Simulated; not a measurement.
# Al2O4Cu2, r2SCAN +U: a self-consistent calculation at fixed positions

Program: an electronic-structure code (development build), plane waves with its own PAW datasets. The cell matches entry 1537362 of the Crystallography Open Database, at 1.049 times its volume per atom.

## Input

Lengths are in Å, energies in eV and positions fractional. Keys for the starting density, mixing and convergence are left out.

```yaml
crystal:
  lattice:
    - [5.99048415, 0.0, 0.0]
    - [10.56873401, 5.64318644, 0.0]
    - [5.28436701, 1.32243799, 2.49249252]
  atoms:
    - { symbol: Al, position: [0.5, 0.25, 0.5] }
    - { symbol: Al, position: [0.5, 0.75, 0.5] }
    - { symbol: O, position: [0.12, 0.06, 0.12] }
    - { symbol: O, position: [0.12, 0.56, 0.12] }
    - { symbol: O, position: [0.88, 0.44, 0.88] }
    - { symbol: O, position: [0.88, 0.94, 0.88] }
    - { symbol: Cu, position: [0.0, 0.0, 0.0] }
    - { symbol: Cu, position: [0.0, 0.5, 0.0] }
kpoints:
  mp_grid: { grid: [7, 4, 7], shift: [0.0, 0.0, 0.0] }
magnetization:
  spin_polarized: true
scf:
  occupations: { method: fermi_dirac }
hamiltonian:
  pseudopotentials: { kind: paw }
  xc: r2scan
  hubbard:
    projectors: all-electron-ortho-atomic
    sites: [{ species: Cu, l: d, u_eff: 3.31 }]
basis:
  ecutwfc: 500
```

## Result

- Free energy: -16623.0053 eV per cell, -2077.8757 eV per atom (its zero depends on the PAW datasets)
- Energy extrapolated to zero smearing: -16623.0053 eV per cell
- Valence electrons: 68
- k-points at the start of the run: 60
- Spin: collinear, with every site's spin moment under 0.01 μB

Electrons near each atom are the smooth valence density's integral over a sphere (radii in Å: Al 1.40, O 0.95, Cu 1.40). The spheres may overlap, only waves up to 11 Å⁻¹ are summed, and the values aren't ionic charges.

| Atom | Electrons |
|---|---|
| Al 1 | 4.39 |
| Al 2 | 4.39 |
| O 3 | 5.90 |
| O 4 | 5.90 |
| O 5 | 5.90 |
| O 6 | 5.90 |
| Cu 7 | 18.35 |
| Cu 8 | 18.35 |

Long-wave Fourier components of the smooth valence density, as its integral over the cell times exp(-iG·r), in electrons:

| h k l | d, Å | Re | Im |
|---|---|---|---|
| 1 2 1 | 5.750 | 16.9 | 0.00 |
| 2 4 2 | 2.875 | 26.1 | 0.00 |
| 0 2 0 | 2.493 | 37.8 | 0.00 |
| 1 0 0 | 2.493 | 37.8 | 0.00 |
| 0 0 1 | 2.493 | 37.8 | 0.00 |
| 1 0 1 | 2.418 | 27.2 | 0.00 |
| 0 2 1 | 2.418 | 27.2 | 0.00 |
| 1 2 0 | 2.418 | 27.2 | 0.00 |
| 1 4 1 | 2.175 | 10.8 | 0.00 |
| 2 2 1 | 2.175 | 10.8 | 0.00 |
| 1 2 2 | 2.175 | 10.8 | 0.00 |
| 2 2 2 | 2.034 | 13.2 | 0.00 |
| 2 4 1 | 2.034 | 13.2 | 0.00 |
| 1 4 2 | 2.034 | 13.2 | 0.00 |

This state isn't known to be the ground state.
